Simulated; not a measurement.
# Pd2Se4La2, r2SCAN: a self-consistent calculation at fixed positions

Program: an electronic-structure code (development build), plane waves with its own PAW datasets. The cell is a known structure type with other elements put in, then strained and with its atoms displaced. It was generated, and needn't be a real material.

## Input

Lengths are in Å, energies in eV and positions fractional. Keys for the starting density, mixing and convergence are left out.

```yaml
crystal:
  lattice:
    - [7.488282, 0.053791, -0.003946]
    - [0.053791, 7.413921, 0.011671]
    - [-0.001878, 0.005556, 3.549508]
  atoms:
    - { symbol: Pd, position: [0.497752, 0.005613, 0.99574] }
    - { symbol: Pd, position: [0.998255, 0.504115, 0.994512] }
    - { symbol: Se, position: [0.350528, 0.159377, 0.528535] }
    - { symbol: Se, position: [0.842918, 0.352154, 0.517526] }
    - { symbol: Se, position: [0.659779, 0.84626, 0.509857] }
    - { symbol: Se, position: [0.162628, 0.65925, 0.496026] }
    - { symbol: La, position: [0.992902, 0.004321, 0.004774] }
    - { symbol: La, position: [0.492728, 0.502918, 0.008328] }
kpoints:
  mp_grid: { grid: [3, 3, 5], shift: [0.5, 0.5, 0.5] }
magnetization:
  spin_polarized: false
scf:
  occupations: { method: fermi_dirac, width: 0.0248 }
  lower_state_search: "off"
hamiltonian:
  pseudopotentials: { kind: paw }
  xc: r2scan
basis:
  ecutwfc: 500
```

## Result

- Free energy: -48423.0897 eV per cell, -6052.8862 eV per atom (its zero depends on the PAW datasets)
- Energy extrapolated to zero smearing: -48423.0861 eV per cell
- Valence electrons: 122
- k-points at the start of the run: 23
- Spin: not polarised

Electrons near each atom are the smooth valence density's integral over a sphere (radii in Å: Pd 1.40, Se 1.40, La 1.40). The spheres may overlap, only waves up to 11 Å⁻¹ are summed, and the values aren't ionic charges.

| Atom | Electrons |
|---|---|
| Pd 1 | 17.58 |
| Pd 2 | 17.52 |
| Se 3 | 15.26 |
| Se 4 | 15.21 |
| Se 5 | 15.18 |
| Se 6 | 15.17 |
| La 7 | 8.10 |
| La 8 | 8.12 |

Long-wave Fourier components of the smooth valence density, as its integral over the cell times exp(-iG·r), in electrons:

| h k l | d, Å | Re | Im |
|---|---|---|---|
| 1 0 0 | 7.488 | -0.81 | 0.20 |
| 0 1 0 | 7.413 | -0.47 | 0.08 |
| 1 1 0 | 5.307 | -33.0 | 1.73 |
| 1 -1 0 | 5.231 | -33.3 | -0.97 |
| 2 0 0 | 3.744 | 18.3 | 2.61 |
| 0 2 0 | 3.707 | 19.4 | -1.17 |
| 0 0 1 | 3.550 | -11.9 | 4.35 |
| 2 1 0 | 3.361 | 36.2 | -2.84 |
| 1 2 0 | 3.341 | -35.2 | 2.99 |
| 2 -1 0 | 3.323 | -34.2 | 1.31 |
| 1 -2 0 | 3.303 | 36.4 | 0.61 |
| 1 0 -1 | 3.209 | 0.78 | 0.53 |
| 1 0 1 | 3.206 | 0.28 | -1.17 |
| 0 1 1 | 3.205 | 2.80 | 0.33 |

This state isn't known to be the ground state.
